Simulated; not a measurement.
# Si2V2O6, a composed functional: a self-consistent calculation at fixed positions

Program: an electronic-structure code (development build), plane waves with its own PAW datasets. The cell is a known structure type with other elements put in, at an estimated volume. It was generated, and needn't be a real material.

## Input

Lengths are in Å, energies in eV and positions fractional. Keys for the starting density, mixing and convergence are left out.

```yaml
crystal:
  lattice:
    - [2.34331313, 4.05873257, 0.0]
    - [-2.34331313, 4.05873257, 0.0]
    - [0.0, -2.70582239, 4.47977015]
  atoms:
    - { symbol: Si, position: [0.15768, 0.15768, 0.47304] }
    - { symbol: Si, position: [0.84232, 0.84232, 0.52696] }
    - { symbol: V, position: [0.3597, 0.3597, 0.0791] }
    - { symbol: V, position: [0.6403, 0.6403, 0.9209] }
    - { symbol: O, position: [0.56217, 0.95547, 0.72231] }
    - { symbol: O, position: [0.20467, 0.56217, 0.72231] }
    - { symbol: O, position: [0.95547, 0.20467, 0.72231] }
    - { symbol: O, position: [0.43783, 0.04453, 0.27769] }
    - { symbol: O, position: [0.79533, 0.43783, 0.27769] }
    - { symbol: O, position: [0.04453, 0.79533, 0.27769] }
kpoints:
  mp_grid: { grid: [5, 5, 4], shift: [0.0, 0.0, 0.5] }
magnetization:
  spin_polarized: false
scf:
  occupations: { method: cold, width: 0.0185 }
  lower_state_search: "off"
hamiltonian:
  pseudopotentials: { kind: paw }
  xc: { exchange: b88, correlation: pbe }
basis:
  ecutwfc: 420
```

## Result

- Free energy: -10531.0669 eV per cell, -1053.1067 eV per atom (its zero depends on the PAW datasets)
- Energy extrapolated to zero smearing: -10531.0669 eV per cell
- Valence electrons: 70
- k-points at the start of the run: 50
- Spin: not polarised

Electrons near each atom are the smooth valence density's integral over a sphere (radii in Å: Si 1.40, V 1.40, O 0.95). The spheres may overlap, only waves up to 11 Å⁻¹ are summed, and the values aren't ionic charges.

| Atom | Electrons |
|---|---|
| Si 1 | 6.55 |
| Si 2 | 6.55 |
| V 3 | 12.93 |
| V 4 | 12.93 |
| O 5 | 5.95 |
| O 6 | 5.95 |
| O 7 | 5.95 |
| O 8 | 5.95 |
| O 9 | 5.95 |
| O 10 | 5.95 |

Long-wave Fourier components of the smooth valence density, as its integral over the cell times exp(-iG·r), in electrons:

| h k l | d, Å | Re | Im |
|---|---|---|---|
| 0 0 1 | 4.480 | 8.72 | 0.00 |
| 0 1 0 | 3.885 | -7.40 | 0.00 |
| 1 0 0 | 3.885 | -7.40 | 0.00 |
| 1 1 -1 | 3.885 | -7.40 | 0.00 |
| 0 1 -1 | 3.474 | -8.02 | 0.00 |
| 1 0 -1 | 3.474 | -8.02 | 0.00 |
| 1 1 0 | 3.474 | -8.02 | 0.00 |
| 0 1 1 | 2.588 | -12.7 | 0.00 |
| 1 0 1 | 2.588 | -12.7 | 0.00 |
| 1 1 -2 | 2.588 | -12.7 | 0.00 |
| 1 2 -1 | 2.343 | 4.04 | 0.00 |
| 1 -1 0 | 2.343 | 4.04 | 0.00 |
| 2 1 -1 | 2.343 | 4.04 | 0.00 |
| 1 1 1 | 2.241 | 2.64 | 0.00 |

This state isn't known to be the ground state.
